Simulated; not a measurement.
# FeCd2, r2SCAN: a self-consistent calculation at fixed positions

Program: an electronic-structure code (development build), plane waves with its own PAW datasets. The cell is a known structure type with other elements put in, then strained and with its atoms displaced. It was generated, and needn't be a real material.

## Input

Lengths are in Å, energies in eV and positions fractional. Keys for the starting density, mixing and convergence are left out.

```yaml
crystal:
  lattice:
    - [1.779435, 3.030258, 0.07822]
    - [-1.65454, 2.958149, -0.014001]
    - [0.154083, 0.061947, 6.203037]
  atoms:
    - { symbol: Fe, position: [0.997212, 0.038786, 0.002657] }
    - { symbol: Cd, position: [0.289388, 0.346513, 0.244023] }
    - { symbol: Cd, position: [0.611996, 0.679807, 0.763544] }
kpoints:
  mp_grid: { grid: [6, 6, 3], shift: [0.0, 0.0, 0.0] }
magnetization:
  spin_polarized: false
scf:
  occupations: { method: fermi_dirac, width: 0.0272 }
  lower_state_search: "off"
hamiltonian:
  pseudopotentials: { kind: paw }
  xc: r2scan
basis:
  ecutwfc: 500
```

## Result

- Free energy: -21018.1029 eV per cell, -7006.0343 eV per atom (its zero depends on the PAW datasets)
- Energy extrapolated to zero smearing: -21018.0963 eV per cell
- Valence electrons: 56
- k-points at the start of the run: 56
- Spin: not polarised

Electrons near each atom are the smooth valence density's integral over a sphere (radii in Å: Fe 1.40, Cd 1.40). The spheres may overlap, only waves up to 11 Å⁻¹ are summed, and the values aren't ionic charges.

| Atom | Electrons |
|---|---|
| Fe 1 | 15.86 |
| Cd 2 | 18.88 |
| Cd 3 | 18.90 |

Long-wave Fourier components of the smooth valence density, as its integral over the cell times exp(-iG·r), in electrons:

| h k l | d, Å | Re | Im |
|---|---|---|---|
| 0 0 1 | 6.196 | 16.9 | -0.30 |
| 0 0 2 | 3.098 | -15.6 | 0.91 |
| 1 0 0 | 3.029 | -2.05 | -4.19 |
| 1 1 0 | 2.992 | -1.09 | -5.45 |
| 0 1 0 | 2.923 | -2.16 | -1.65 |
| 1 0 1 | 2.782 | -10.6 | -6.34 |
| 1 1 1 | 2.715 | 31.3 | 1.70 |
| 0 1 -1 | 2.679 | 30.9 | -3.62 |
| 1 1 -1 | 2.674 | -11.4 | -7.83 |
| 1 0 -1 | 2.664 | 29.5 | 6.91 |
| 0 1 1 | 2.610 | -11.4 | -0.40 |
| 1 0 2 | 2.228 | 17.8 | 2.13 |
| 1 1 2 | 2.173 | 20.3 | -0.24 |
| 0 1 -2 | 2.163 | 21.1 | -2.31 |

This state isn't known to be the ground state.
